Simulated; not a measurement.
# Ir6, PBE: a self-consistent calculation at fixed positions

Program: an electronic-structure code (development build), plane waves with its own PAW datasets. The cell is disordered. It was generated, and needn't be a real material.

## Input

Lengths are in Å, energies in eV and positions fractional. Keys for the starting density, mixing and convergence are left out.

```yaml
crystal:
  lattice:
    - [3.776137, -0.006859, -0.412774]
    - [-0.46063, 4.123272, -0.504292]
    - [0.822017, 0.098571, 4.276749]
  atoms:
    - { symbol: Ir, position: [0.957882, 0.366024, 0.630599] }
    - { symbol: Ir, position: [0.529018, 0.621546, 0.907994] }
    - { symbol: Ir, position: [0.092288, 0.901192, 0.781805] }
    - { symbol: Ir, position: [0.619393, 0.894234, 0.488245] }
    - { symbol: Ir, position: [0.005657, 0.595975, 0.183693] }
    - { symbol: Ir, position: [0.469725, 0.354594, 0.332758] }
kpoints:
  mp_grid: { grid: [5, 4, 4], shift: [0.0, 0.0, 0.0] }
magnetization:
  spin_polarized: false
scf:
  occupations: { method: fermi_dirac }
  lower_state_search: "off"
hamiltonian:
  pseudopotentials: { kind: paw }
  xc: pbe
basis:
  ecutwfc: 420
```

## Result

- Free energy: -71585.7245 eV per cell, -11930.9541 eV per atom (its zero depends on the PAW datasets)
- Energy extrapolated to zero smearing: -71585.6527 eV per cell
- Valence electrons: 102
- k-points at the start of the run: 42
- Spin: not polarised

Electrons near each atom are the smooth valence density's integral over a sphere (radii in Å: Ir 1.40). The spheres may overlap, only waves up to 11 Å⁻¹ are summed, and the values aren't ionic charges.

| Atom | Electrons |
|---|---|
| Ir 1 | 18.35 |
| Ir 2 | 18.33 |
| Ir 3 | 18.01 |
| Ir 4 | 18.14 |
| Ir 5 | 18.34 |
| Ir 6 | 18.10 |

Long-wave Fourier components of the smooth valence density, as its integral over the cell times exp(-iG·r), in electrons:

| h k l | d, Å | Re | Im |
|---|---|---|---|
| 0 0 1 | 4.316 | -9.48 | 5.19 |
| 0 1 0 | 4.134 | -15.4 | 11.6 |
| 1 0 0 | 3.771 | 1.25 | 4.23 |
| 0 1 -1 | 3.164 | -2.87 | 0.72 |
| 1 0 1 | 2.944 | 3.96 | 2.39 |
| 1 -1 0 | 2.919 | 1.07 | -0.47 |
| 0 1 1 | 2.834 | -12.5 | 22.1 |
| 1 0 -1 | 2.746 | 1.85 | -15.5 |
| 1 1 0 | 2.669 | -1.83 | -0.78 |
| 1 -1 1 | 2.581 | 0.04 | -5.45 |
| 1 1 -1 | 2.292 | -6.77 | -12.5 |
| 1 -1 -1 | 2.282 | 11.1 | -9.25 |
| 1 1 1 | 2.249 | 26.5 | 7.22 |
| 0 0 2 | 2.158 | -5.03 | 3.69 |

This state isn't known to be the ground state.
